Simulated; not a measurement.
# SrB2O6Mg, PBE: a self-consistent calculation at fixed positions

Program: an electronic-structure code (development build), plane waves with its own PAW datasets. The cell is a known structure type with other elements put in, then strained and with its atoms displaced. It was generated, and needn't be a real material.

## Input

Lengths are in Å, energies in eV and positions fractional. Keys for the starting density, mixing and convergence are left out.

```yaml
crystal:
  lattice:
    - [2.436219, 4.218278, -0.001254]
    - [-2.436089, 4.218203, -0.001243]
    - [-2.436144, 1.404514, 5.147665]
  atoms:
    - { symbol: Sr, position: [0.520099, 0.98952, 0.518505] }
    - { symbol: B, position: [0.284833, 0.490557, 0.801521] }
    - { symbol: B, position: [0.743881, 0.535337, 0.195684] }
    - { symbol: O, position: [0.54089, 0.250035, 0.718647] }
    - { symbol: O, position: [0.249377, 0.798445, 0.735091] }
    - { symbol: O, position: [0.993536, 0.487571, 0.728413] }
    - { symbol: O, position: [0.471658, 0.767646, 0.242184] }
    - { symbol: O, position: [0.763487, 0.207767, 0.279817] }
    - { symbol: O, position: [0.005879, 0.519561, 0.256128] }
    - { symbol: Mg, position: [0.989317, 0.01452, 0.004653] }
kpoints:
  mp_grid: { grid: [5, 5, 4], shift: [0.0, 0.5, 0.0] }
magnetization:
  spin_polarized: false
scf:
  occupations: { method: fermi_dirac, width: 0.0118 }
  lower_state_search: "off"
hamiltonian:
  pseudopotentials: { kind: paw }
  xc: pbe
basis:
  ecutwfc: 420
```

## Result

- Free energy: -9186.9533 eV per cell, -918.6953 eV per atom (its zero depends on the PAW datasets)
- Energy extrapolated to zero smearing: -9186.9508 eV per cell
- Valence electrons: 62
- k-points at the start of the run: 51
- Spin: not polarised

Electrons near each atom are the smooth valence density's integral over a sphere (radii in Å: Sr 1.40, B 1.15, O 0.95, Mg 1.40). The spheres may overlap, only waves up to 11 Å⁻¹ are summed, and the values aren't ionic charges.

| Atom | Electrons |
|---|---|
| Sr 1 | 8.70 |
| B 2 | 4.93 |
| B 3 | 5.72 |
| O 4 | 5.75 |
| O 5 | 5.92 |
| O 6 | 5.72 |
| O 7 | 5.79 |
| O 8 | 5.79 |
| O 9 | 5.89 |
| Mg 10 | 9.12 |

Long-wave Fourier components of the smooth valence density, as its integral over the cell times exp(-iG·r), in electrons:

| h k l | d, Å | Re | Im |
|---|---|---|---|
| 0 0 1 | 5.148 | -0.88 | 0.54 |
| 1 0 0 | 4.070 | 1.91 | 1.77 |
| 1 1 0 | 4.070 | 3.03 | -0.38 |
| 0 1 1 | 4.070 | 2.85 | 0.87 |
| 1 0 -1 | 3.703 | 2.85 | 0.47 |
| 0 1 0 | 3.703 | 3.87 | 0.11 |
| 1 1 1 | 3.701 | 3.81 | -1.25 |
| 1 1 -1 | 2.849 | 17.9 | -1.93 |
| 1 0 1 | 2.848 | 19.4 | -1.89 |
| 0 1 2 | 2.848 | 19.7 | -1.60 |
| 0 0 2 | 2.574 | -14.4 | -3.28 |
| 1 0 -2 | 2.493 | 3.11 | -0.70 |
| 0 1 -1 | 2.493 | 1.56 | 0.51 |
| 1 1 2 | 2.491 | 1.57 | 2.40 |

This state isn't known to be the ground state.
